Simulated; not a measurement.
# Zr2Cr4, PBE: a self-consistent calculation at fixed positions

Program: an electronic-structure code (development build), plane waves with its own PAW datasets. The cell is strained, with displaced atoms. It was generated, and needn't be a real material.

## Input

Lengths are in Å, energies in eV and positions fractional. Keys for the starting density, mixing and convergence are left out.

```yaml
crystal:
  lattice:
    - [-0.062637, 3.723657, 3.825083]
    - [3.681411, -0.045956, 3.808402]
    - [3.480951, 3.506515, 0.154504]
  atoms:
    - { symbol: Zr, position: [0.997734, 0.997444, 0.992869] }
    - { symbol: Zr, position: [0.251341, 0.241711, 0.263553] }
    - { symbol: Cr, position: [0.649369, 0.589356, 0.622603] }
    - { symbol: Cr, position: [0.116213, 0.617981, 0.644321] }
    - { symbol: Cr, position: [0.615506, 0.627592, 0.103846] }
    - { symbol: Cr, position: [0.647209, 0.128283, 0.595789] }
kpoints:
  mp_grid: { grid: [4, 4, 5], shift: [0.5, 0.0, 0.5] }
magnetization:
  spin_polarized: false
scf:
  occupations: { method: gaussian, width: 0.0392 }
  lower_state_search: "off"
hamiltonian:
  pseudopotentials: { kind: paw }
  xc: pbe
basis:
  ecutwfc: 420
```

## Result

- Free energy: -21878.1496 eV per cell, -3646.3583 eV per atom (its zero depends on the PAW datasets)
- Energy extrapolated to zero smearing: -21878.1480 eV per cell
- Valence electrons: 80
- k-points at the start of the run: 40
- Spin: not polarised

Electrons near each atom are the smooth valence density's integral over a sphere (radii in Å: Zr 1.40, Cr 1.40). The spheres may overlap, only waves up to 11 Å⁻¹ are summed, and the values aren't ionic charges.

| Atom | Electrons |
|---|---|
| Zr 1 | 10.07 |
| Zr 2 | 10.05 |
| Cr 3 | 13.56 |
| Cr 4 | 13.50 |
| Cr 5 | 13.60 |
| Cr 6 | 13.53 |

Long-wave Fourier components of the smooth valence density, as the integral over the cell of the density times exp(-iG·r), in electrons:

| h k l | d, Å | Re | Im |
|---|---|---|---|
| 1 0 0 | 4.341 | -5.37 | 10.1 |
| 0 1 0 | 4.317 | -9.35 | 5.55 |
| 1 1 1 | 4.236 | -6.64 | -7.81 |
| 0 0 1 | 4.007 | -7.86 | 8.45 |
| 1 1 0 | 3.734 | 1.89 | -0.24 |
| 1 0 1 | 3.628 | -2.31 | 0.99 |
| 0 1 1 | 3.603 | -1.26 | 0.79 |
| 2 1 1 | 2.667 | 9.86 | 1.49 |
| 1 -1 0 | 2.656 | 9.52 | -1.93 |
| 1 2 1 | 2.647 | 10.3 | -0.55 |
| 1 0 -1 | 2.543 | 9.04 | -4.61 |
| 0 1 -1 | 2.541 | 9.37 | 6.50 |
| 1 1 2 | 2.467 | 9.13 | -2.79 |
| 2 2 1 | 2.279 | 13.9 | -14.8 |

This state isn't known to be the ground state. Spin polarisation was switched off, and a magnetic state may lie much lower.
